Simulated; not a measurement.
# Ga2Be4, r2SCAN: a self-consistent calculation at fixed positions

Program: an electronic-structure code (development build), plane waves with its own PAW datasets. The cell is a known structure type with other elements put in, at an estimated volume. It was generated, and needn't be a real material.

## Input

Lengths are in Å, energies in eV and positions fractional. Keys for the starting density, mixing and convergence are left out.

```yaml
crystal:
  lattice:
    - [-2.64266, 2.64266, 2.19782]
    - [2.64266, -2.64266, 2.19782]
    - [2.64266, 2.64266, -2.19782]
  atoms:
    - { symbol: Ga, position: [0.25, 0.25, 0.0] }
    - { symbol: Ga, position: [0.75, 0.75, 0.0] }
    - { symbol: Be, position: [0.6661, 0.1661, 0.8322] }
    - { symbol: Be, position: [0.1661, 0.3339, 0.5] }
    - { symbol: Be, position: [0.3339, 0.8339, 0.1678] }
    - { symbol: Be, position: [0.8339, 0.6661, 0.5] }
kpoints:
  mp_grid: { grid: [5, 5, 5], shift: [0.0, 0.0, 0.0] }
magnetization:
  spin_polarized: false
scf:
  occupations: { method: fermi_dirac }
  lower_state_search: "off"
hamiltonian:
  pseudopotentials: { kind: paw }
  xc: r2scan
basis:
  ecutwfc: 500
```

## Result

- Free energy: -7949.2322 eV per cell, -1324.8720 eV per atom (its zero depends on the PAW datasets)
- Energy extrapolated to zero smearing: -7949.2212 eV per cell
- Valence electrons: 34
- k-points at the start of the run: 18
- Spin: not polarised

Electrons near each atom are the smooth valence density's integral over a sphere (radii in Å: Ga 1.40, Be 1.31). The spheres may overlap, only waves up to 11 Å⁻¹ are summed, and the values aren't ionic charges.

| Atom | Electrons |
|---|---|
| Ga 1 | 13.16 |
| Ga 2 | 13.16 |
| Be 3 | 2.11 |
| Be 4 | 2.11 |
| Be 5 | 2.11 |
| Be 6 | 2.11 |

Long-wave Fourier components of the smooth valence density, as its integral over the cell times exp(-iG·r), in electrons:

| h k l | d, Å | Re | Im |
|---|---|---|---|
| 0 0 1 | 3.737 | 19.3 | 0.00 |
| 1 -1 0 | 3.737 | 19.3 | 0.00 |
| 1 -1 1 | 2.643 | 16.1 | 0.00 |
| 1 -1 -1 | 2.643 | 16.1 | 0.00 |
| 1 1 -1 | 2.198 | -14.5 | 0.00 |
| 0 1 1 | 2.082 | 0.16 | 0.00 |
| 0 1 -2 | 2.082 | -0.16 | 0.00 |
| 1 0 1 | 2.082 | -0.16 | 0.00 |
| 1 0 -2 | 2.082 | 0.16 | 0.00 |
| 1 -2 0 | 2.082 | -0.16 | 0.00 |
| 1 -2 1 | 2.082 | 0.16 | 0.00 |
| 2 -1 0 | 2.082 | 0.16 | 0.00 |
| 2 -1 -1 | 2.082 | -0.16 | 0.00 |
| 0 2 -1 | 1.895 | -13.1 | 0.00 |

This state isn't known to be the ground state.
